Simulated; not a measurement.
# Y2S6Ag2Ba2, r2SCAN: a self-consistent calculation at fixed positions

Program: an electronic-structure code (development build), plane waves with its own PAW datasets. The cell is a known structure type with other elements put in, then strained and with its atoms displaced. It was generated, and needn't be a real material.

## Input

Lengths are in Å, energies in eV and positions fractional. Keys for the starting density, mixing and convergence are left out.

```yaml
crystal:
  lattice:
    - [4.021135, -0.00084, -2.1e-05]
    - [2.011957, -6.649222, 0.00047]
    - [5.3e-05, 0.000728, -10.086339]
  atoms:
    - { symbol: "Y", position: [0.99121, 0.002124, 0.995053] }
    - { symbol: "Y", position: [0.998519, 0.009757, 0.494206] }
    - { symbol: S, position: [0.603903, 0.756972, 0.937172] }
    - { symbol: S, position: [0.323468, 0.293337, 0.454831] }
    - { symbol: S, position: [0.369856, 0.278577, 0.043243] }
    - { symbol: S, position: [0.568208, 0.71826, 0.569956] }
    - { symbol: Ag, position: [0.51094, 0.941669, 0.75505] }
    - { symbol: Ag, position: [0.440766, 0.046191, 0.227961] }
    - { symbol: S, position: [0.112432, 0.834697, 0.232606] }
    - { symbol: S, position: [0.920407, 0.180269, 0.75894] }
    - { symbol: Ba, position: [0.22971, 0.537336, 0.74869] }
    - { symbol: Ba, position: [0.737884, 0.476617, 0.229571] }
kpoints:
  mp_grid: { grid: [5, 3, 2], shift: [0.5, 0.5, 0.0] }
magnetization:
  spin_polarized: false
scf:
  occupations: { method: fermi_dirac, width: 0.0281 }
  lower_state_search: "off"
hamiltonian:
  pseudopotentials: { kind: paw }
  xc: r2scan
basis:
  ecutwfc: 500
```

## Result

- Free energy: -40311.7672 eV per cell, -3359.3139 eV per atom (its zero depends on the PAW datasets)
- Energy extrapolated to zero smearing: -40311.7672 eV per cell
- Valence electrons: 116
- k-points at the start of the run: 16
- Spin: not polarised

Electrons near each atom are the smooth valence density's integral over a sphere (radii in Å: Y 1.40, S 1.32, Ag 1.40, Ba 1.40). The spheres may overlap, only waves up to 11 Å⁻¹ are summed, and the values aren't ionic charges.

| Atom | Electrons |
|---|---|
| Y 1 | 8.97 |
| Y 2 | 8.75 |
| S 3 | 5.66 |
| S 4 | 5.35 |
| S 5 | 5.49 |
| S 6 | 5.49 |
| Ag 7 | 18.48 |
| Ag 8 | 18.36 |
| S 9 | 5.60 |
| S 10 | 5.48 |
| Ba 11 | 7.44 |
| Ba 12 | 7.39 |

Long-wave Fourier components of the smooth valence density, as its integral over the cell times exp(-iG·r), in electrons:

| h k l | d, Å | Re | Im |
|---|---|---|---|
| 0 0 1 | 10.086 | 5.22 | 1.74 |
| 0 1 0 | 6.649 | 37.3 | 1.14 |
| 0 1 -1 | 5.552 | 15.1 | 0.43 |
| 0 1 1 | 5.551 | -7.43 | -0.32 |
| 0 0 2 | 5.043 | -23.5 | -4.75 |
| 0 1 -2 | 4.018 | -9.03 | -2.81 |
| 0 1 2 | 4.018 | -9.61 | -3.69 |
| 1 1 0 | 3.849 | -15.5 | -7.52 |
| 1 0 0 | 3.849 | -19.3 | -6.85 |
| 1 1 -1 | 3.596 | -3.71 | 1.24 |
| 1 1 1 | 3.596 | -1.37 | 0.38 |
| 1 0 1 | 3.596 | -6.33 | 0.25 |
| 1 0 -1 | 3.596 | 1.73 | 2.38 |
| 0 0 3 | 3.362 | -9.25 | -0.33 |

This state isn't known to be the ground state.
